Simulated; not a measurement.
# Li4Zn2Sn2Se8, a composed functional: a self-consistent calculation at fixed positions

Program: an electronic-structure code (development build), plane waves with its own PAW datasets. The cell is a slab in vacuum. It was generated, and needn't be a real material.

## Input

Lengths are in Å, energies in eV and positions fractional. Keys for the starting density, mixing and convergence are left out.

```yaml
crystal:
  lattice:
    - [6.890446, 0.0, 0.0]
    - [0.100086, -7.157935, 0.0]
    - [0.0, 0.0, 17.60885]
  atoms:
    - { symbol: Li, position: [0.612161, 0.161727, 0.423901] }
    - { symbol: Li, position: [0.126112, 0.831711, 0.187239] }
    - { symbol: Li, position: [0.614008, 0.678007, 0.296653] }
    - { symbol: Li, position: [0.112679, 0.344743, 0.053307] }
    - { symbol: Zn, position: [0.648703, 0.684287, 0.067257] }
    - { symbol: Zn, position: [0.146989, 0.327384, 0.305688] }
    - { symbol: Sn, position: [0.115699, 0.830308, 0.426617] }
    - { symbol: Sn, position: [0.617873, 0.167843, 0.18778] }
    - { symbol: Se, position: [0.504411, 0.843499, 0.42318] }
    - { symbol: Se, position: [0.004717, 0.183636, 0.190377] }
    - { symbol: Se, position: [0.498713, 0.351998, 0.068102] }
    - { symbol: Se, position: [0.997077, 0.661979, 0.304969] }
    - { symbol: Se, position: [0.506434, 0.84009, 0.179286] }
    - { symbol: Se, position: [0.004111, 0.182572, 0.429141] }
    - { symbol: Se, position: [0.994469, 0.663134, 0.06532] }
    - { symbol: Se, position: [0.490902, 0.33885, 0.305222] }
kpoints:
  mp_grid: { grid: [3, 3, 1], shift: [0.5, 0.0, 0.0] }
magnetization:
  spin_polarized: false
scf:
  occupations: { method: fermi_dirac }
  lower_state_search: "off"
hamiltonian:
  pseudopotentials: { kind: paw }
  xc: { exchange: r2scan, correlation: pbesol }
basis:
  ecutwfc: 500
```

## Result

- Free energy: -63462.4254 eV per cell, -3966.4016 eV per atom (its zero depends on the PAW datasets)
- Energy extrapolated to zero smearing: -63462.3416 eV per cell
- Valence electrons: 192
- k-points at the start of the run: 5
- Spin: not polarised

Electrons near each atom are the smooth valence density's integral over a sphere (radii in Å: Li 1.40, Zn 1.40, Sn 1.40, Se 1.40). The spheres may overlap, only waves up to 11 Å⁻¹ are summed, and the values aren't ionic charges.

| Atom | Electrons |
|---|---|
| Li 1 | 2.62 |
| Li 2 | 2.66 |
| Li 3 | 2.72 |
| Li 4 | 2.53 |
| Zn 5 | 11.07 |
| Zn 6 | 11.19 |
| Sn 7 | 12.05 |
| Sn 8 | 12.19 |
| Se 9 | 14.98 |
| Se 10 | 15.06 |
| Se 11 | 15.02 |
| Se 12 | 15.04 |
| Se 13 | 15.16 |
| Se 14 | 14.98 |
| Se 15 | 15.01 |
| Se 16 | 15.15 |

Long-wave Fourier components of the smooth valence density, as the integral over the cell of the density times exp(-iG·r), in electrons:

| h k l | d, Å | Re | Im |
|---|---|---|---|
| 0 0 1 | 17.609 | 2.61 | -128 |
| 0 0 2 | 8.804 | -8.59 | -0.98 |
| 0 1 0 | 7.158 | -1.46 | -0.63 |
| 1 0 0 | 6.890 | 0.18 | 0.07 |
| 0 1 1 | 6.631 | -32.5 | 2.04 |
| 0 1 -1 | 6.631 | -15.3 | 1.09 |
| 1 0 1 | 6.416 | -16.4 | 19.0 |
| 1 0 -1 | 6.416 | -14.9 | 16.3 |
| 0 0 3 | 5.870 | 1.68 | -45.3 |
| 0 1 2 | 5.554 | 0.10 | 26.4 |
| 0 1 -2 | 5.554 | 0.07 | 17.5 |
| 1 0 2 | 5.426 | 22.0 | 19.6 |
| 1 0 -2 | 5.426 | -16.9 | -15.2 |
| 1 1 0 | 4.999 | -8.18 | 2.14 |

This state isn't known to be the ground state.
